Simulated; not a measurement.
# CdCrF6, r2SCAN: a self-consistent calculation at fixed positions

Program: an electronic-structure code (development build), plane waves with its own PAW datasets. The cell matches entry 1525283 of the Crystallography Open Database, at 1.005 times its volume per atom.

## Input

Lengths are in Å, energies in eV and positions fractional. Keys for the starting density, mixing and convergence are left out.

```yaml
crystal:
  lattice:
    - [2.57391276, 1.48604903, 4.69881296]
    - [-2.57391276, 1.48604903, 4.69881296]
    - [0.0, -2.97209807, 4.69881296]
  atoms:
    - { symbol: Cd, position: [0.5, 0.5, 0.5] }
    - { symbol: Cr, position: [0.0, 0.0, 0.0] }
    - { symbol: F, position: [0.22, 0.63, 0.925] }
    - { symbol: F, position: [0.925, 0.22, 0.63] }
    - { symbol: F, position: [0.63, 0.925, 0.22] }
    - { symbol: F, position: [0.78, 0.37, 0.075] }
    - { symbol: F, position: [0.075, 0.78, 0.37] }
    - { symbol: F, position: [0.37, 0.075, 0.78] }
kpoints:
  mp_grid: { grid: [4, 4, 4], shift: [0.5, 0.5, 0.5] }
magnetization:
  spin_polarized: true
scf:
  occupations: { method: fermi_dirac, width: 0.0849 }
hamiltonian:
  pseudopotentials: { kind: paw }
  xc: r2scan
basis:
  ecutwfc: 500
```

## Result

- Free energy: -16513.2406 eV per cell, -2064.1551 eV per atom (its zero depends on the PAW datasets)
- Energy extrapolated to zero smearing: -16513.2364 eV per cell
- Valence electrons: 76
- k-points at the start of the run: 12
- Spin: collinear
- Total spin moment of the cell: about 2.0 μB

Electrons near each atom are the smooth valence density's integral over a sphere (radii in Å: Cd 1.40, Cr 1.40, F 0.96). The spheres may overlap, only waves up to 11 Å⁻¹ are summed, and the values aren't ionic charges. The spin moments are the program's own, from other spheres that don't overlap.

| Atom | Electrons | Spin moment, μB |
|---|---|---|
| Cd 1 | 18.53 | 0.00 |
| Cr 2 | 14.80 | 1.65 |
| F 3 | 6.73 | 0.01 |
| F 4 | 6.73 | 0.01 |
| F 5 | 6.73 | 0.01 |
| F 6 | 6.73 | 0.01 |
| F 7 | 6.73 | 0.01 |
| F 8 | 6.73 | 0.01 |

Long-wave Fourier components of the smooth valence density, as its integral over the cell times exp(-iG·r), in electrons:

| h k l | d, Å | Re | Im |
|---|---|---|---|
| 1 1 1 | 4.699 | 0.77 | 0.00 |
| 0 1 0 | 4.251 | -0.20 | 0.00 |
| 0 0 1 | 4.251 | -0.20 | 0.00 |
| 1 0 0 | 4.251 | -0.20 | 0.00 |
| 0 1 1 | 3.768 | 28.4 | 0.00 |
| 1 1 0 | 3.768 | 28.4 | 0.00 |
| 1 0 1 | 3.768 | 28.4 | 0.00 |
| 1 2 1 | 2.765 | 19.9 | 0.00 |
| 1 1 2 | 2.765 | 19.9 | 0.00 |
| 2 1 1 | 2.765 | 19.9 | 0.00 |
| 0 1 -1 | 2.574 | 6.26 | 0.00 |
| 1 0 -1 | 2.574 | 6.26 | 0.00 |
| 1 -1 0 | 2.574 | 6.26 | 0.00 |
| 1 2 2 | 2.383 | -6.55 | 0.00 |

This state isn't known to be the ground state.
